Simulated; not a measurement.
# Ag2ErIn, PBE: a self-consistent calculation at fixed positions

Program: an electronic-structure code (development build), plane waves with its own PAW datasets. The cell is strained, with displaced atoms. It was generated, and needn't be a real material.

## Input

Lengths are in Å, energies in eV and positions fractional. Keys for the starting density, mixing and convergence are left out.

```yaml
crystal:
  lattice:
    - [0.012261, 3.441995, 3.430822]
    - [3.446695, 0.008108, 3.434974]
    - [3.448251, 3.447703, 0.006553]
  atoms:
    - { symbol: Ag, position: [0.252096, 0.248168, 0.248438] }
    - { symbol: Ag, position: [0.730598, 0.737659, 0.766617] }
    - { symbol: Er, position: [0.998116, 0.004679, 0.009996] }
    - { symbol: In, position: [0.495966, 0.507487, 0.499238] }
kpoints:
  mp_grid: { grid: [5, 5, 5], shift: [0.5, 0.5, 0.5] }
magnetization:
  spin_polarized: false
scf:
  occupations: { method: fermi_dirac }
  lower_state_search: "off"
hamiltonian:
  pseudopotentials: { kind: paw }
  xc: pbe
basis:
  ecutwfc: 420
```

## Result

- Free energy: -32866.2302 eV per cell, -8216.5575 eV per atom (its zero depends on the PAW datasets)
- Energy extrapolated to zero smearing: -32865.9276 eV per cell
- Valence electrons: 73
- k-points at the start of the run: 63
- Spin: not polarised

Electrons near each atom are the smooth valence density's integral over a sphere (radii in Å: Ag 1.40, Er 1.40, In 1.40). The spheres may overlap, only waves up to 11 Å⁻¹ are summed, and the values aren't ionic charges.

| Atom | Electrons |
|---|---|
| Ag 1 | 18.15 |
| Ag 2 | 18.15 |
| Er 3 | 20.07 |
| In 4 | 11.52 |

Long-wave Fourier components of the smooth valence density, as its integral over the cell times exp(-iG·r), in electrons:

| h k l | d, Å | Re | Im |
|---|---|---|---|
| 1 1 1 | 3.979 | 8.87 | -1.14 |
| 0 0 1 | 3.969 | 9.28 | -1.19 |
| 0 1 0 | 3.967 | 6.64 | -0.11 |
| 1 0 0 | 3.961 | 5.61 | -0.15 |
| 0 1 1 | 3.441 | -3.48 | -1.74 |
| 1 0 1 | 3.441 | -3.44 | -0.75 |
| 1 1 0 | 3.430 | -3.14 | -3.18 |
| 1 1 2 | 2.438 | 39.5 | -1.76 |
| 1 2 1 | 2.433 | 39.3 | 0.27 |
| 2 1 1 | 2.430 | 39.2 | 1.41 |
| 1 -1 0 | 2.428 | 39.4 | 1.16 |
| 0 1 -1 | 2.428 | 39.3 | 2.02 |
| 1 0 -1 | 2.425 | 39.1 | 3.16 |
| 1 2 2 | 2.079 | 5.28 | -1.57 |

This state isn't known to be the ground state.
